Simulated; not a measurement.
# Sb2, r2SCAN: a self-consistent calculation at fixed positions

Program: an electronic-structure code (development build), plane waves with its own PAW datasets. The cell is a known structure type with other elements put in, at an estimated volume. It was generated, and needn't be a real material.

## Input

Lengths are in Å, energies in eV and positions fractional. Keys for the starting density, mixing and convergence are left out.

```yaml
crystal:
  lattice:
    - [0.0, 3.35728, 3.35728]
    - [3.35728, 0.0, 3.35728]
    - [3.35728, 3.35728, 0.0]
  atoms:
    - { symbol: Sb, position: [0.0, 0.0, 0.0] }
    - { symbol: Sb, position: [0.25, 0.25, 0.25] }
kpoints:
  mp_grid: { grid: [5, 5, 5], shift: [0.0, 0.0, 0.0] }
magnetization:
  spin_polarized: false
scf:
  occupations: { method: fermi_dirac }
  lower_state_search: "off"
hamiltonian:
  pseudopotentials: { kind: paw }
  xc: r2scan
basis:
  ecutwfc: 500
```

## Result

- Free energy: -12997.4495 eV per cell, -6498.7247 eV per atom (its zero depends on the PAW datasets)
- Energy extrapolated to zero smearing: -12997.4302 eV per cell
- Valence electrons: 30
- k-points at the start of the run: 10
- Spin: not polarised

Electrons near each atom are the smooth valence density's integral over a sphere (radii in Å: Sb 1.40). The spheres may overlap, only waves up to 11 Å⁻¹ are summed, and the values aren't ionic charges.

| Atom | Electrons |
|---|---|
| Sb 1 | 13.06 |
| Sb 2 | 13.06 |

Long-wave Fourier components of the smooth valence density, as its integral over the cell times exp(-iG·r), in electrons:

| h k l | d, Å | Re | Im |
|---|---|---|---|
| 0 1 0 | 3.877 | 10.6 | -10.6 |
| 1 0 0 | 3.877 | 10.6 | -10.6 |
| 0 0 1 | 3.877 | 10.6 | -10.6 |
| 1 1 1 | 3.877 | 10.6 | 10.6 |
| 1 -1 0 | 2.374 | 14.2 | 0.00 |
| 0 1 -1 | 2.374 | 14.2 | 0.00 |
| 1 0 -1 | 2.374 | 14.2 | 0.00 |
| 1 2 1 | 2.374 | 14.2 | 0.00 |
| 2 1 1 | 2.374 | 14.2 | 0.00 |
| 1 1 2 | 2.374 | 14.2 | 0.00 |
| 1 2 0 | 2.025 | 5.90 | 5.90 |
| 1 -1 1 | 2.025 | 5.90 | -5.90 |
| 1 -1 -1 | 2.025 | 5.90 | 5.90 |
| 2 1 0 | 2.025 | 5.90 | 5.90 |

This state isn't known to be the ground state.
